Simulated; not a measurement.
# ISr2N, Hartree-Fock: a self-consistent calculation at fixed positions

Program: an electronic-structure code (development build), plane waves with its own PAW datasets. The cell is strained, with displaced atoms. It was generated, and needn't be a real material.

## Input

Lengths are in Å, energies in eV and positions fractional. Keys for the starting density, mixing and convergence are left out.

```yaml
crystal:
  lattice:
    - [4.070276, 0.096214, 0.103418]
    - [-1.951814, 3.321738, -0.089451]
    - [0.142899, -2.330188, 8.080723]
  atoms:
    - { symbol: I, position: [0.973162, 0.055129, 0.995052] }
    - { symbol: Sr, position: [0.174536, 0.445614, 0.657888] }
    - { symbol: Sr, position: [0.809164, 0.55399, 0.327586] }
    - { symbol: "N", position: [0.456727, 0.052656, 0.47853] }
kpoints:
  mp_grid: { grid: [3, 3, 1], shift: [0, 0, 0] }
magnetization:
  spin_polarized: false
scf:
  occupations: { method: fermi_dirac }
hamiltonian:
  pseudopotentials: { kind: paw }
  xc: hf
basis:
  ecutwfc: 420
```

## Result

The hybrid ran on the mesh above. Its free energy and density were then corrected to a 5×6×3 mesh, by adding the change that a PBE run showed between the two meshes.

- Free energy: -14837.0565 eV per cell, -3709.2641 eV per atom (its zero depends on the PAW datasets)
- Valence electrons: 42
- k-points at the start of the run: 5
- Spin: not polarised

Electrons near each atom are the smooth valence density's integral over a sphere (radii in Å: I 1.40, Sr 1.40, N 1.02). The spheres may overlap, only waves up to 11 Å⁻¹ are summed, and the values aren't ionic charges.

| Atom | Electrons |
|---|---|
| I 1 | 15.21 |
| Sr 2 | 8.02 |
| Sr 3 | 8.09 |
| N 4 | 4.80 |

Long-wave Fourier components of the smooth valence density, as its integral over the cell times exp(-iG·r), in electrons:

| h k l | d, Å | Re | Im |
|---|---|---|---|
| 0 0 1 | 8.046 | 1.90 | -0.63 |
| 0 0 2 | 4.023 | 11.1 | 1.48 |
| 1 0 0 | 3.535 | 11.8 | 1.04 |
| 1 0 -1 | 3.382 | 4.62 | 2.02 |
| 1 -1 0 | 3.347 | 5.38 | 3.06 |
| 0 1 -1 | 3.345 | 8.63 | -2.36 |
| 1 -1 1 | 3.325 | 3.97 | 7.64 |
| 0 1 0 | 3.223 | 4.31 | -4.93 |
| 1 0 1 | 3.108 | 19.4 | 4.14 |
| 0 1 -2 | 2.970 | 19.1 | -6.70 |
| 1 -1 -1 | 2.899 | 19.9 | 6.26 |
| 1 -1 2 | 2.857 | 13.8 | 3.85 |
| 1 0 -2 | 2.821 | 11.2 | 0.79 |
| 0 1 1 | 2.732 | 11.9 | -1.95 |

This state isn't known to be the ground state.
